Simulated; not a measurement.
# CoS4H2, PBE: a self-consistent calculation at fixed positions

Program: an electronic-structure code (development build), plane waves with its own PAW datasets. The cell is a known structure type with other elements put in, then strained and with its atoms displaced. It was generated, and needn't be a real material.

## Input

Lengths are in Å, energies in eV and positions fractional. Keys for the starting density, mixing and convergence are left out.

```yaml
crystal:
  lattice:
    - [0.002303, 3.162734, -0.000985]
    - [3.567827, -1.580321, 4.984977]
    - [2.757455, 0.003555, -4.98708]
  atoms:
    - { symbol: Co, position: [0.01805, 0.034753, 0.001897] }
    - { symbol: S, position: [0.339377, 0.747456, 0.998763] }
    - { symbol: S, position: [0.724741, 0.305092, 0.954349] }
    - { symbol: S, position: [0.196457, 0.259033, 0.440789] }
    - { symbol: S, position: [0.841283, 0.792784, 0.56478] }
    - { symbol: H, position: [0.269919, 0.510254, 0.25783] }
    - { symbol: H, position: [0.674891, 0.481983, 0.644148] }
kpoints:
  mp_grid: { grid: [6, 3, 4], shift: [0.0, 0.0, 0.0] }
magnetization:
  spin_polarized: false
scf:
  occupations: { method: fermi_dirac }
  lower_state_search: "off"
hamiltonian:
  pseudopotentials: { kind: paw }
  xc: pbe
basis:
  ecutwfc: 420
```

## Result

- Free energy: -8761.6121 eV per cell, -1251.6589 eV per atom (its zero depends on the PAW datasets)
- Energy extrapolated to zero smearing: -8761.5182 eV per cell
- Valence electrons: 43
- k-points at the start of the run: 38
- Spin: not polarised

Electrons near each atom are the smooth valence density's integral over a sphere (radii in Å: Co 1.39, S 1.32, H 0.66). The spheres may overlap, only waves up to 11 Å⁻¹ are summed, and the values aren't ionic charges.

| Atom | Electrons |
|---|---|
| Co 1 | 16.93 |
| S 2 | 5.10 |
| S 3 | 5.11 |
| S 4 | 5.08 |
| S 5 | 4.98 |
| H 6 | 0.42 |
| H 7 | 0.48 |

Long-wave Fourier components of the smooth valence density, as its integral over the cell times exp(-iG·r), in electrons:

| h k l | d, Å | Re | Im |
|---|---|---|---|
| 0 1 0 | 5.535 | 12.7 | -3.24 |
| 0 0 1 | 5.145 | 15.0 | 1.09 |
| 0 1 -1 | 4.986 | 14.9 | -2.70 |
| 0 1 1 | 3.153 | 10.2 | -2.27 |
| 0 2 -1 | 3.043 | 12.0 | -4.57 |
| 1 0 0 | 3.042 | 12.7 | -1.40 |
| 1 -1 0 | 3.040 | 13.1 | 1.75 |
| 0 1 -2 | 2.847 | 7.99 | -1.60 |
| 0 2 0 | 2.768 | 4.03 | -2.31 |
| 1 -1 1 | 2.766 | 6.12 | 1.06 |
| 1 0 -1 | 2.764 | 11.7 | -0.98 |
| 0 0 2 | 2.573 | 16.9 | 0.22 |
| 1 0 1 | 2.494 | 6.41 | -1.28 |
| 0 2 -2 | 2.493 | 4.73 | -1.68 |

This state isn't known to be the ground state.
